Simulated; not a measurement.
# Cl4Nb2S4, r2SCAN: a self-consistent calculation at fixed positions

Program: an electronic-structure code (development build), plane waves with its own PAW datasets. The cell is a slab in vacuum. It was generated, and needn't be a real material.

## Input

Lengths are in Å, energies in eV and positions fractional. Keys for the starting density, mixing and convergence are left out.

```yaml
crystal:
  lattice:
    - [6.718667, 0.0, 0.0]
    - [1.385673, -6.160201, 0.0]
    - [0.0, 0.0, 21.61861371]
  atoms:
    - { symbol: Cl, position: [0.336194, 0.720832, 0.46451192] }
    - { symbol: Cl, position: [0.03409, 0.929702, 0.60210741] }
    - { symbol: Cl, position: [0.919989, 0.603796, 0.49899312] }
    - { symbol: Cl, position: [0.499657, 0.768163, 0.6068203] }
    - { symbol: Nb, position: [0.017559, 0.762473, 0.3931797] }
    - { symbol: Nb, position: [0.226465, 0.554934, 0.5717407] }
    - { symbol: S, position: [0.552329, 0.292677, 0.56916662] }
    - { symbol: S, position: [0.694294, 0.030149, 0.39778719] }
    - { symbol: S, position: [0.314799, 0.221364, 0.52075159] }
    - { symbol: S, position: [0.927255, 0.102914, 0.4451733] }
kpoints:
  mp_grid: { grid: [3, 3, 1], shift: [0.0, 0.0, 0.0] }
magnetization:
  spin_polarized: false
scf:
  occupations: { method: fermi_dirac, width: 0.0223 }
  lower_state_search: "off"
hamiltonian:
  pseudopotentials: { kind: paw }
  xc: r2scan
efield:
  axis: 3
  dipole_correction: true
  amplitude: -0.107
basis:
  ecutwfc: 500
```

## Result

- Free energy: -17087.3232 eV per cell, -1708.7323 eV per atom (its zero depends on the PAW datasets)
- Energy extrapolated to zero smearing: -17087.3123 eV per cell
- Valence electrons: 78
- k-points at the start of the run: 5
- Spin: not polarised

Electrons near each atom are the smooth valence density's integral over a sphere (radii in Å: Cl 1.28, Nb 1.40, S 1.32). The spheres may overlap, only waves up to 11 Å⁻¹ are summed, and the values aren't ionic charges.

| Atom | Electrons |
|---|---|
| Cl 1 | 6.18 |
| Cl 2 | 6.18 |
| Cl 3 | 6.22 |
| Cl 4 | 6.16 |
| Nb 5 | 11.16 |
| Nb 6 | 11.09 |
| S 7 | 5.36 |
| S 8 | 5.44 |
| S 9 | 5.45 |
| S 10 | 5.44 |

Long-wave Fourier components of the smooth valence density, as its integral over the cell times exp(-iG·r), in electrons:

| h k l | d, Å | Re | Im |
|---|---|---|---|
| 0 0 1 | 21.619 | -67.6 | 2.34 |
| 0 0 2 | 10.809 | 41.4 | -4.47 |
| 0 0 3 | 7.206 | -11.1 | 5.89 |
| 1 0 0 | 6.555 | 10.3 | -11.4 |
| 1 0 1 | 6.273 | -1.60 | 2.56 |
| 1 0 -1 | 6.273 | -15.4 | 19.0 |
| 0 1 0 | 6.160 | -0.23 | 19.0 |
| 0 1 1 | 5.924 | 3.81 | -20.4 |
| 0 1 -1 | 5.924 | -0.18 | -9.61 |
| 1 0 2 | 5.605 | -7.27 | 3.92 |
| 1 0 -2 | 5.605 | 15.6 | -21.8 |
| 0 0 4 | 5.405 | -11.7 | -6.06 |
| 0 1 2 | 5.352 | -9.03 | 14.8 |
| 0 1 -2 | 5.352 | -1.97 | -4.12 |

This state isn't known to be the ground state.
